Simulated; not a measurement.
# Nd4Ni3O8, a composed functional: a self-consistent calculation at fixed positions

Program: an electronic-structure code (development build), plane waves with its own PAW datasets. The cell is strained, with displaced atoms. It was generated, and needn't be a real material.

## Input

Lengths are in Å, energies in eV and positions fractional. Keys for the starting density, mixing and convergence are left out.

```yaml
crystal:
  lattice:
    - [0.004824, 3.945045, 0.064438]
    - [3.887094, 0.004824, -0.010567]
    - [1.980092, 1.76678, -12.434476]
  atoms:
    - { symbol: Nd, position: [0.431232, 0.429872, 0.132364] }
    - { symbol: Nd, position: [0.566606, 0.543361, 0.879416] }
    - { symbol: Nd, position: [0.316485, 0.327683, 0.393935] }
    - { symbol: Nd, position: [0.692097, 0.706831, 0.601815] }
    - { symbol: Ni, position: [0.987111, 0.00388, 0.008122] }
    - { symbol: Ni, position: [0.11148, 0.138769, 0.757575] }
    - { symbol: Ni, position: [0.89718, 0.884453, 0.249636] }
    - { symbol: O, position: [0.475979, 0.992605, 0.006303] }
    - { symbol: O, position: [0.969529, 0.507671, 0.006167] }
    - { symbol: O, position: [0.65211, 0.164892, 0.744123] }
    - { symbol: O, position: [0.127143, 0.613367, 0.754849] }
    - { symbol: O, position: [0.354705, 0.894583, 0.257129] }
    - { symbol: O, position: [0.874605, 0.356373, 0.253383] }
    - { symbol: O, position: [0.77788, 0.237728, 0.496761] }
    - { symbol: O, position: [0.233552, 0.758378, 0.493087] }
kpoints:
  mp_grid: { grid: [5, 5, 2], shift: [0.0, 0.0, 0.5] }
magnetization:
  spin_polarized: false
scf:
  occupations: { method: fermi_dirac }
  lower_state_search: standard
hamiltonian:
  pseudopotentials: { kind: paw }
  xc: { exchange: r2scan, correlation: pbe }
basis:
  ecutwfc: 500
```

## Result

- Free energy: -51466.5980 eV per cell, -3431.1065 eV per atom (its zero depends on the PAW datasets)
- Energy extrapolated to zero smearing: -51466.1019 eV per cell
- Valence electrons: 158
- k-points at the start of the run: 25
- Spin: not polarised

Electrons near each atom are the smooth valence density's integral over a sphere (radii in Å: Nd 1.40, Ni 1.38, O 0.95). The spheres may overlap, only waves up to 11 Å⁻¹ are summed, and the values aren't ionic charges.

| Atom | Electrons |
|---|---|
| Nd 1 | 11.62 |
| Nd 2 | 11.58 |
| Nd 3 | 11.56 |
| Nd 4 | 11.47 |
| Ni 5 | 18.14 |
| Ni 6 | 18.21 |
| Ni 7 | 18.27 |
| O 8 | 5.76 |
| O 9 | 5.77 |
| O 10 | 5.74 |
| O 11 | 5.74 |
| O 12 | 5.77 |
| O 13 | 5.76 |
| O 14 | 5.74 |
| O 15 | 5.74 |

Long-wave Fourier components of the smooth valence density, as its integral over the cell times exp(-iG·r), in electrons:

| h k l | d, Å | Re | Im |
|---|---|---|---|
| 0 0 1 | 12.456 | 15.5 | -2.73 |
| 0 0 2 | 6.228 | -11.1 | 0.53 |
| 0 0 3 | 4.152 | 7.49 | -2.72 |
| 1 0 0 | 3.915 | 18.9 | 0.91 |
| 1 0 1 | 3.875 | 11.7 | 0.23 |
| 0 1 1 | 3.844 | 16.3 | -5.00 |
| 0 1 0 | 3.837 | 14.0 | -4.00 |
| 1 0 -1 | 3.609 | 5.06 | 1.20 |
| 0 1 2 | 3.528 | 2.90 | 1.51 |
| 1 0 2 | 3.517 | 0.30 | 2.16 |
| 0 1 -1 | 3.513 | -0.02 | 1.75 |
| 1 0 -2 | 3.143 | -17.3 | 3.05 |
| 0 0 4 | 3.114 | 52.0 | -5.20 |
| 0 1 3 | 3.073 | -14.3 | 2.99 |

This state isn't known to be the ground state.
